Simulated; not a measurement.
# O2RhLi, a composed functional: a self-consistent calculation at fixed positions

Program: an electronic-structure code (development build), plane waves with its own PAW datasets. The cell is a known structure type with other elements put in, then strained and with its atoms displaced. It was generated, and needn't be a real material.

## Input

Lengths are in Å, energies in eV and positions fractional. Keys for the starting density, mixing and convergence are left out.

```yaml
crystal:
  lattice:
    - [2.690113, 0.021, -0.063362]
    - [-1.32687, 2.440219, 0.00324]
    - [-1.443941, 0.752012, 4.854891]
  atoms:
    - { symbol: O, position: [0.26404, 0.766156, 0.729988] }
    - { symbol: O, position: [0.773312, 0.24723, 0.266096] }
    - { symbol: Rh, position: [0.500116, 0.516576, 0.485759] }
    - { symbol: Li, position: [0.005295, 0.982911, 0.989651] }
kpoints:
  mp_grid: { grid: [5, 5, 2], shift: [0, 0, 0] }
magnetization:
  spin_polarized: false
scf:
  occupations: { method: cold, width: 0.0186 }
hamiltonian:
  pseudopotentials: { kind: paw }
  xc: { preset: r2scan0, exx: 0.32 }
basis:
  ecutwfc: 500
```

## Result

The hybrid ran on the mesh above. Its free energy and density were then corrected to a 8×7×4 mesh, by adding the change that an r2SCAN run showed between the two meshes.

- Free energy: -7754.4768 eV per cell, -1938.6192 eV per atom (its zero depends on the PAW datasets)
- Valence electrons: 32
- k-points at the start of the run: 26
- Spin: not polarised

Electrons near each atom are the smooth valence density's integral over a sphere (radii in Å: O 0.95, Rh 1.40, Li 1.40). The spheres may overlap, only waves up to 11 Å⁻¹ are summed, and the values aren't ionic charges.

| Atom | Electrons |
|---|---|
| O 1 | 5.91 |
| O 2 | 5.98 |
| Rh 3 | 17.63 |
| Li 4 | 3.75 |

Long-wave Fourier components of the smooth valence density, as the integral over the cell of the density times exp(-iG·r), in electrons:

| h k l | d, Å | Re | Im |
|---|---|---|---|
| 0 0 1 | 4.828 | -12.7 | -1.07 |
| 0 1 0 | 2.425 | -6.52 | 1.07 |
| 0 0 2 | 2.414 | 2.75 | 1.60 |
| 1 -1 -1 | 2.323 | -6.45 | -0.46 |
| 1 0 0 | 2.321 | -6.42 | -0.06 |
| 0 1 1 | 2.305 | 2.52 | 0.39 |
| 1 0 -1 | 2.288 | 2.53 | 0.04 |
| 1 -1 0 | 2.210 | 2.36 | 1.10 |
| 0 1 -1 | 2.051 | 14.6 | -1.63 |
| 1 -1 -2 | 1.993 | 14.1 | -1.51 |
| 1 0 1 | 1.939 | 13.5 | 0.01 |
| 1 0 -2 | 1.882 | -3.56 | 0.71 |
| 0 1 2 | 1.850 | -3.70 | -0.12 |
| 1 -1 1 | 1.796 | -3.11 | -1.24 |

This state isn't known to be the ground state.
